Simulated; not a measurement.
# Li4Zn2Sn2Se8, PBE: a self-consistent calculation at fixed positions

Program: an electronic-structure code (development build), plane waves with its own PAW datasets. The cell is strained, with displaced atoms. It was generated, and needn't be a real material.

## Input

Lengths are in Å, energies in eV and positions fractional. Keys for the starting density, mixing and convergence are left out.

```yaml
crystal:
  lattice:
    - [6.617744, -0.268837, -0.058625]
    - [-0.282732, 6.934175, -0.021536]
    - [-0.080182, -0.025205, 8.071588]
  atoms:
    - { symbol: Li, position: [0.372943, 0.152131, 0.355862] }
    - { symbol: Li, position: [0.871818, 0.851676, 0.869987] }
    - { symbol: Li, position: [0.360304, 0.648528, 0.089864] }
    - { symbol: Li, position: [0.859757, 0.32812, 0.596002] }
    - { symbol: Zn, position: [0.371739, 0.659843, 0.601615] }
    - { symbol: Zn, position: [0.871516, 0.322953, 0.123536] }
    - { symbol: Sn, position: [0.859575, 0.840449, 0.348307] }
    - { symbol: Sn, position: [0.384219, 0.172595, 0.85884] }
    - { symbol: Se, position: [0.513708, 0.816628, 0.361872] }
    - { symbol: Se, position: [0.990006, 0.199362, 0.852813] }
    - { symbol: Se, position: [0.483752, 0.322704, 0.593793] }
    - { symbol: Se, position: [0.988585, 0.643086, 0.093168] }
    - { symbol: Se, position: [0.476445, 0.83518, 0.887065] }
    - { symbol: Se, position: [0.998649, 0.170136, 0.359866] }
    - { symbol: Se, position: [0.004516, 0.656747, 0.601284] }
    - { symbol: Se, position: [0.519708, 0.320928, 0.100425] }
kpoints:
  mp_grid: { grid: [3, 3, 3], shift: [0.5, 0.0, 0.0] }
magnetization:
  spin_polarized: false
scf:
  occupations: { method: fermi_dirac }
  lower_state_search: "off"
hamiltonian:
  pseudopotentials: { kind: paw }
  xc: pbe
basis:
  ecutwfc: 420
```

## Result

- Free energy: -63268.8463 eV per cell, -3954.3029 eV per atom (its zero depends on the PAW datasets)
- Energy extrapolated to zero smearing: -63268.8463 eV per cell
- Valence electrons: 192
- k-points at the start of the run: 14
- Spin: not polarised

Electrons near each atom are the smooth valence density's integral over a sphere (radii in Å: Li 1.40, Zn 1.40, Sn 1.40, Se 1.40). The spheres may overlap, only waves up to 11 Å⁻¹ are summed, and the values aren't ionic charges.

| Atom | Electrons |
|---|---|
| Li 1 | 2.94 |
| Li 2 | 2.78 |
| Li 3 | 3.06 |
| Li 4 | 3.04 |
| Zn 5 | 11.27 |
| Zn 6 | 11.56 |
| Sn 7 | 12.48 |
| Sn 8 | 12.45 |
| Se 9 | 15.28 |
| Se 10 | 15.09 |
| Se 11 | 15.16 |
| Se 12 | 15.13 |
| Se 13 | 15.14 |
| Se 14 | 15.22 |
| Se 15 | 15.07 |
| Se 16 | 15.28 |

Long-wave Fourier components of the smooth valence density, as the integral over the cell of the density times exp(-iG·r), in electrons:

| h k l | d, Å | Re | Im |
|---|---|---|---|
| 0 0 1 | 8.070 | 1.18 | -2.85 |
| 0 1 0 | 6.917 | -3.16 | -4.78 |
| 1 0 0 | 6.600 | -0.95 | 2.43 |
| 0 1 -1 | 5.271 | -4.47 | -17.0 |
| 0 1 1 | 5.233 | 4.86 | -20.7 |
| 1 0 -1 | 5.158 | -22.2 | 16.9 |
| 1 0 1 | 5.062 | 21.8 | -11.5 |
| 1 -1 0 | 4.982 | -6.06 | 2.97 |
| 1 1 0 | 4.592 | -3.81 | -0.46 |
| 1 -1 -1 | 4.257 | -17.8 | -5.61 |
| 1 -1 1 | 4.222 | -11.1 | -13.8 |
| 0 0 2 | 4.035 | 10.2 | 2.56 |
| 1 1 -1 | 4.023 | -5.87 | -8.49 |
| 1 1 1 | 3.960 | -9.48 | -10.2 |

This state isn't known to be the ground state.
